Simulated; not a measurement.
# MnRh2Sn, r2SCAN0: a self-consistent calculation at fixed positions

Program: an electronic-structure code (development build), plane waves with its own PAW datasets. The cell is strained, with displaced atoms. It was generated, and needn't be a real material.

## Input

Lengths are in Å, energies in eV and positions fractional. Keys for the starting density, mixing and convergence are left out.

```yaml
crystal:
  lattice:
    - [-0.047312, 3.110009, 3.097106]
    - [2.9246, 0.054175, 2.99562]
    - [3.050172, 3.134094, -0.071397]
  atoms:
    - { symbol: Mn, position: [0.046752, 0.04938, 0.974746], spin: 4.5 }
    - { symbol: Rh, position: [0.266412, 0.309464, 0.173346], spin: 1.0 }
    - { symbol: Rh, position: [0.82052, 0.672952, 0.694717], spin: 1.0 }
    - { symbol: Sn, position: [0.467392, 0.477156, 0.48156], spin: 0.0 }
kpoints:
  mp_grid: { grid: [5, 5, 5], shift: [0, 0, 0] }
magnetization:
  spin_polarized: true
scf:
  occupations: { method: fermi_dirac, width: 0.0716 }
hamiltonian:
  pseudopotentials: { kind: paw }
  xc: r2scan0
basis:
  ecutwfc: 500
```

## Result

- Free energy: -22768.9456 eV per cell, -5692.2364 eV per atom (its zero depends on the PAW datasets)
- Energy extrapolated to zero smearing: -22768.9448 eV per cell
- Valence electrons: 63
- k-points at the start of the run: 63
- Spin: collinear
- Total spin moment of the cell: about 5.0 μB

Electrons near each atom are the smooth valence density's integral over a sphere (radii in Å: Mn 1.40, Rh 1.40, Sn 1.40). The spheres may overlap, only waves up to 11 Å⁻¹ are summed, and the values aren't ionic charges. The spin moments are the program's own, from other spheres that don't overlap.

| Atom | Electrons | Spin moment, μB |
|---|---|---|
| Mn 1 | 14.85 | 3.87 |
| Rh 2 | 16.74 | 0.48 |
| Rh 3 | 16.85 | 0.45 |
| Sn 4 | 12.84 | -0.02 |

Long-wave Fourier components of the smooth valence density, as the integral over the cell of the density times exp(-iG·r), in electrons:

| h k l | d, Å | Re | Im |
|---|---|---|---|
| 0 0 1 | 3.622 | 3.51 | 1.40 |
| 1 0 0 | 3.583 | 5.82 | -6.34 |
| 1 1 1 | 3.508 | 6.51 | -8.10 |
| 0 1 0 | 3.426 | -8.31 | -5.27 |
| 1 0 1 | 3.094 | -2.90 | -1.79 |
| 1 1 0 | 3.078 | -4.31 | 1.50 |
| 0 1 1 | 3.007 | 0.19 | -8.68 |
| 1 0 -1 | 2.215 | 25.3 | -12.9 |
| 2 1 1 | 2.194 | 25.9 | -3.14 |
| 1 1 2 | 2.185 | 25.1 | 9.52 |
| 0 1 -1 | 2.171 | 25.4 | -8.14 |
| 1 -1 0 | 2.129 | 25.0 | -3.44 |
| 1 2 1 | 2.092 | 21.4 | 0.66 |
| 2 1 0 | 1.884 | 1.33 | -8.63 |

This state isn't known to be the ground state.
